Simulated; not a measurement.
# Te8Au2Ag2, PBE: a self-consistent calculation at fixed positions

Program: an electronic-structure code (development build), plane waves with its own PAW datasets. The cell is strained, with displaced atoms. It was generated, and needn't be a real material.

## Input

Lengths are in Å, energies in eV and positions fractional. Keys for the starting density, mixing and convergence are left out.

```yaml
crystal:
  lattice:
    - [-2.997912, 0.013778, 7.912952]
    - [0.05393, 4.545434, 0.027471]
    - [-8.935878, -0.107619, -0.078198]
  atoms:
    - { symbol: Te, position: [0.040021, 0.069597, 0.66492] }
    - { symbol: Te, position: [0.470583, 0.058718, 0.775559] }
    - { symbol: Te, position: [0.941174, 0.941922, 0.309134] }
    - { symbol: Te, position: [0.46099, 0.933322, 0.184994] }
    - { symbol: Au, position: [0.000106, 0.078542, 0.970655] }
    - { symbol: Au, position: [0.500011, 0.973442, 0.479614] }
    - { symbol: Ag, position: [0.228869, 0.502885, 0.255006] }
    - { symbol: Ag, position: [0.753835, 0.662487, 0.763] }
    - { symbol: Te, position: [0.210718, 0.353198, 0.960837] }
    - { symbol: Te, position: [0.282106, 0.474949, 0.526765] }
    - { symbol: Te, position: [0.763795, 0.561481, 0.069665] }
    - { symbol: Te, position: [0.721133, 0.540364, 0.440035] }
kpoints:
  mp_grid: { grid: [3, 4, 2], shift: [0.0, 0.5, 0.0] }
magnetization:
  spin_polarized: false
scf:
  occupations: { method: fermi_dirac }
  lower_state_search: "off"
hamiltonian:
  pseudopotentials: { kind: paw }
  xc: pbe
basis:
  ecutwfc: 420
```

## Result

- Free energy: -97315.2816 eV per cell, -8109.6068 eV per atom (its zero depends on the PAW datasets)
- Energy extrapolated to zero smearing: -97315.2030 eV per cell
- Valence electrons: 204
- k-points at the start of the run: 12
- Spin: not polarised

Electrons near each atom are the smooth valence density's integral over a sphere (radii in Å: Te 1.40, Au 1.40, Ag 1.40). The spheres may overlap, only waves up to 11 Å⁻¹ are summed, and the values aren't ionic charges.

| Atom | Electrons |
|---|---|
| Te 1 | 14.11 |
| Te 2 | 14.20 |
| Te 3 | 14.09 |
| Te 4 | 14.05 |
| Au 5 | 18.26 |
| Au 6 | 17.99 |
| Ag 7 | 18.13 |
| Ag 8 | 17.94 |
| Te 9 | 14.62 |
| Te 10 | 14.11 |
| Te 11 | 14.04 |
| Te 12 | 14.15 |

Long-wave Fourier components of the smooth valence density, as its integral over the cell times exp(-iG·r), in electrons:

| h k l | d, Å | Re | Im |
|---|---|---|---|
| 0 0 1 | 8.382 | -4.45 | -4.66 |
| 1 0 0 | 7.939 | 1.26 | -3.97 |
| 1 0 1 | 7.125 | 13.5 | 2.92 |
| 1 0 -1 | 4.968 | 32.4 | -2.04 |
| 0 1 0 | 4.544 | 6.93 | 4.77 |
| 1 0 2 | 4.386 | -3.90 | 1.11 |
| 2 0 1 | 4.192 | 5.22 | 5.81 |
| 0 0 2 | 4.191 | 1.53 | 5.87 |
| 0 1 -1 | 4.040 | -11.0 | -24.2 |
| 2 0 0 | 3.969 | -4.07 | 5.44 |
| 1 1 0 | 3.965 | -34.9 | -12.1 |
| 0 1 1 | 3.951 | 10.9 | 0.88 |
| 1 -1 0 | 3.923 | 29.4 | 12.0 |
| 1 -1 1 | 3.852 | 27.8 | 17.0 |

This state isn't known to be the ground state.
